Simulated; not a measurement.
# CaCuC2O6, r2SCAN: a self-consistent calculation at fixed positions

Program: an electronic-structure code (development build), plane waves with its own PAW datasets. The cell is a known structure type with other elements put in, at an estimated volume. It was generated, and needn't be a real material.

## Input

Lengths are in Å, energies in eV and positions fractional. Keys for the starting density, mixing and convergence are left out.

```yaml
crystal:
  lattice:
    - [4.74137021, 0.0, 0.0]
    - [-2.3706856, 4.10614684, 0.0]
    - [-2.3706856, 1.36871296, 5.25930496]
  atoms:
    - { symbol: Ca, position: [0.0, 0.0, 0.0] }
    - { symbol: Cu, position: [0.5, 0.5, 0.5] }
    - { symbol: C, position: [0.7577, 0.2423, 0.2731] }
    - { symbol: C, position: [0.2423, 0.7577, 0.7269] }
    - { symbol: O, position: [0.0389, 0.279, 0.268] }
    - { symbol: O, position: [0.721, 0.4919, 0.268] }
    - { symbol: O, position: [0.5081, 0.9611, 0.268] }
    - { symbol: O, position: [0.9611, 0.721, 0.732] }
    - { symbol: O, position: [0.279, 0.5081, 0.732] }
    - { symbol: O, position: [0.4919, 0.0389, 0.732] }
kpoints:
  mp_grid: { grid: [5, 5, 4], shift: [0.0, 0.0, 0.0] }
magnetization:
  spin_polarized: true
  magnetic_field: -338.31
scf:
  occupations: { method: fermi_dirac }
hamiltonian:
  pseudopotentials: { kind: paw }
  xc: r2scan
basis:
  ecutwfc: 500
```

## Result

- Free energy: -12369.7154 eV per cell, -1236.9715 eV per atom (its zero depends on the PAW datasets)
- Energy extrapolated to zero smearing: -12369.6705 eV per cell
- Valence electrons: 73
- k-points at the start of the run: 51
- Spin: collinear
- Total spin moment of the cell: about -1.0 μB

Electrons near each atom are the smooth valence density's integral over a sphere (radii in Å: Ca 1.40, Cu 1.40, C 1.06, O 0.95). The spheres may overlap, only waves up to 11 Å⁻¹ are summed, and the values aren't ionic charges. The spin moments are the program's own, from other spheres that don't overlap.

| Atom | Electrons | Spin moment, μB |
|---|---|---|
| Ca 1 | 8.55 | 0.00 |
| Cu 2 | 18.70 | -0.73 |
| C 3 | 6.21 | 0.00 |
| C 4 | 6.21 | 0.00 |
| O 5 | 6.05 | -0.03 |
| O 6 | 6.04 | -0.04 |
| O 7 | 6.05 | -0.02 |
| O 8 | 6.05 | -0.03 |
| O 9 | 6.04 | -0.04 |
| O 10 | 6.05 | -0.02 |

Long-wave Fourier components of the smooth valence density, as its integral over the cell times exp(-iG·r), in electrons:

| h k l | d, Å | Re | Im |
|---|---|---|---|
| 0 0 1 | 5.259 | -13.8 | 0.00 |
| 0 1 0 | 3.974 | -11.0 | 0.00 |
| 1 0 0 | 3.974 | -11.0 | 0.00 |
| 1 -1 -1 | 3.974 | -11.0 | 0.00 |
| 0 1 1 | 3.642 | 9.68 | 0.00 |
| 1 0 -1 | 3.642 | 9.70 | 0.00 |
| 1 -1 0 | 3.642 | 9.68 | 0.00 |
| 0 1 -1 | 2.845 | 30.1 | 0.00 |
| 1 0 1 | 2.845 | 30.1 | 0.00 |
| 1 -1 -2 | 2.845 | 30.1 | 0.00 |
| 0 0 2 | 2.630 | -8.78 | 0.00 |
| 0 1 2 | 2.502 | -4.75 | 0.00 |
| 1 0 -2 | 2.502 | -4.75 | 0.00 |
| 1 -1 1 | 2.502 | -4.69 | 0.00 |

This state isn't known to be the ground state.
